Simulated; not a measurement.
# W4Se8Si2As2Ta2, PBE: a self-consistent calculation at fixed positions

Program: an electronic-structure code (development build), plane waves with its own PAW datasets. The cell is a stack of two films. It was generated, and needn't be a real material.

## Input

Lengths are in Å, energies in eV and positions fractional. Keys for the starting density, mixing and convergence are left out.

```yaml
crystal:
  lattice:
    - [10.853643, -0.017003, -0.042203]
    - [0.005477, -3.462135, 0.00991]
    - [-0.042528, -0.031, 10.834716]
  atoms:
    - { symbol: W, position: [0.386929, 0.78396, 0.475338] }
    - { symbol: W, position: [0.885919, 0.290461, 0.419958] }
    - { symbol: W, position: [0.396031, 0.266108, 0.055513] }
    - { symbol: W, position: [0.895381, 0.765653, 0.187601] }
    - { symbol: Se, position: [0.496975, 0.289851, 0.315225] }
    - { symbol: Se, position: [0.000137, 0.786849, 0.589133] }
    - { symbol: Se, position: [0.753666, 0.786034, 0.35208] }
    - { symbol: Se, position: [0.247434, 0.262566, 0.543845] }
    - { symbol: Se, position: [0.791686, 0.271168, 0.021323] }
    - { symbol: Se, position: [0.288752, 0.789901, 0.215866] }
    - { symbol: Se, position: [0.541728, 0.772477, 0.65948] }
    - { symbol: Se, position: [0.039087, 0.297102, 0.247364] }
    - { symbol: Si, position: [0.109167, 0.196075, 0.889766] }
    - { symbol: Si, position: [0.11036, 0.681933, 0.753271] }
    - { symbol: As, position: [0.729429, 0.169107, 0.760919] }
    - { symbol: As, position: [0.498769, 0.690981, 0.895622] }
    - { symbol: Ta, position: [0.370596, 0.201462, 0.7607] }
    - { symbol: Ta, position: [0.860483, 0.725573, 0.883055] }
kpoints:
  mp_grid: { grid: [2, 5, 2], shift: [0.5, 0.5, 0.0] }
magnetization:
  spin_polarized: false
scf:
  occupations: { method: fermi_dirac }
  lower_state_search: "off"
hamiltonian:
  pseudopotentials: { kind: paw }
  xc: pbe
basis:
  ecutwfc: 420
```

## Result

- Free energy: -116132.9937 eV per cell, -6451.8330 eV per atom (its zero depends on the PAW datasets)
- Energy extrapolated to zero smearing: -116132.7440 eV per cell
- Valence electrons: 248
- k-points at the start of the run: 10
- Spin: not polarised

Electrons near each atom are the smooth valence density's integral over a sphere (radii in Å: W 1.40, Se 1.40, Si 1.40, As 1.40, Ta 1.40). The spheres may overlap, only waves up to 11 Å⁻¹ are summed, and the values aren't ionic charges.

| Atom | Electrons |
|---|---|
| W 1 | 12.35 |
| W 2 | 12.51 |
| W 3 | 12.02 |
| W 4 | 12.58 |
| Se 5 | 14.89 |
| Se 6 | 15.14 |
| Se 7 | 15.54 |
| Se 8 | 15.32 |
| Se 9 | 15.41 |
| Se 10 | 14.90 |
| Se 11 | 15.10 |
| Se 12 | 15.35 |
| Si 13 | 3.29 |
| Si 14 | 3.69 |
| As 15 | 14.09 |
| As 16 | 14.22 |
| Ta 17 | 11.02 |
| Ta 18 | 11.33 |

Long-wave Fourier components of the smooth valence density, as its integral over the cell times exp(-iG·r), in electrons:

| h k l | d, Å | Re | Im |
|---|---|---|---|
| 1 0 0 | 10.853 | -10.4 | 10.1 |
| 0 0 1 | 10.834 | -14.7 | -9.31 |
| 1 0 -1 | 7.698 | -0.63 | 36.6 |
| 1 0 1 | 7.638 | -8.86 | -3.71 |
| 2 0 0 | 5.427 | 7.94 | 56.3 |
| 0 0 2 | 5.417 | -18.1 | 7.67 |
| 2 0 -1 | 4.867 | -25.3 | 7.94 |
| 1 0 -2 | 4.862 | 30.9 | 6.65 |
| 2 0 1 | 4.837 | 11.1 | 14.4 |
| 1 0 2 | 4.832 | -26.6 | -16.3 |
| 2 0 -2 | 3.849 | -1.10 | 22.8 |
| 2 0 2 | 3.819 | -18.3 | 15.6 |
| 3 0 0 | 3.618 | -11.1 | -14.7 |
| 0 0 3 | 3.611 | 5.29 | 20.4 |

This state isn't known to be the ground state.
